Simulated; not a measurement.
# Sb2Cd2Br2S4, PBE: a self-consistent calculation at fixed positions

Program: an electronic-structure code (development build), plane waves with its own PAW datasets. The cell is a slab in vacuum. It was generated, and needn't be a real material.

## Input

Lengths are in Å, energies in eV and positions fractional. Keys for the starting density, mixing and convergence are left out.

```yaml
crystal:
  lattice:
    - [8.996163, 0.0, 0.0]
    - [0.039928, -9.776703, 0.0]
    - [0.0, 0.0, 10.952044]
  atoms:
    - { symbol: Sb, position: [0.475495, 0.291028, 0.091525] }
    - { symbol: Sb, position: [0.223855, 0.681988, 0.168662] }
    - { symbol: Cd, position: [0.868798, 0.012259, 0.130206] }
    - { symbol: Cd, position: [0.82323, 0.528485, 0.124] }
    - { symbol: Br, position: [0.566628, 0.899583, 0.124025] }
    - { symbol: Br, position: [0.155784, 0.07177, 0.116378] }
    - { symbol: S, position: [0.565002, 0.556225, 0.161503] }
    - { symbol: S, position: [0.168609, 0.434349, 0.106746] }
    - { symbol: S, position: [0.758579, 0.270451, 0.054289] }
    - { symbol: S, position: [0.936731, 0.719825, 0.196386] }
kpoints:
  mp_grid: { grid: [2, 2, 1], shift: [0.5, 0.0, 0.0] }
magnetization:
  spin_polarized: false
scf:
  occupations: { method: fermi_dirac }
  lower_state_search: "off"
hamiltonian:
  pseudopotentials: { kind: paw }
  xc: pbe
basis:
  ecutwfc: 420
```

## Result

- Free energy: -38652.4968 eV per cell, -3865.2497 eV per atom (its zero depends on the PAW datasets)
- Energy extrapolated to zero smearing: -38652.4622 eV per cell
- Valence electrons: 108
- k-points at the start of the run: 2
- Spin: not polarised

Electrons near each atom are the smooth valence density's integral over a sphere (radii in Å: Sb 1.40, Cd 1.40, Br 1.40, S 1.32). The spheres may overlap, only waves up to 11 Å⁻¹ are summed, and the values aren't ionic charges.

| Atom | Electrons |
|---|---|
| Sb 1 | 12.71 |
| Sb 2 | 12.77 |
| Cd 3 | 18.45 |
| Cd 4 | 18.82 |
| Br 5 | 5.95 |
| Br 6 | 6.00 |
| S 7 | 5.14 |
| S 8 | 5.06 |
| S 9 | 5.14 |
| S 10 | 5.28 |

Long-wave Fourier components of the smooth valence density, as the integral over the cell of the density times exp(-iG·r), in electrons:

| h k l | d, Å | Re | Im |
|---|---|---|---|
| 0 0 1 | 10.952 | 69.9 | -72.2 |
| 0 1 0 | 9.777 | -10.1 | 1.79 |
| 1 0 0 | 8.996 | 10.5 | 17.4 |
| 0 1 1 | 7.293 | 3.36 | 0.43 |
| 0 1 -1 | 7.293 | -14.6 | -14.1 |
| 1 0 1 | 6.952 | 14.1 | 3.86 |
| 1 0 -1 | 6.952 | -5.53 | 23.8 |
| 1 1 0 | 6.633 | 11.3 | 13.5 |
| 1 -1 0 | 6.607 | 1.61 | -10.0 |
| 1 1 1 | 5.674 | 16.1 | -0.05 |
| 1 1 -1 | 5.674 | -2.86 | 15.8 |
| 1 -1 1 | 5.657 | -3.79 | -8.57 |
| 1 -1 -1 | 5.657 | 7.29 | -6.11 |
| 0 0 2 | 5.476 | -2.71 | -82.0 |

This state isn't known to be the ground state.
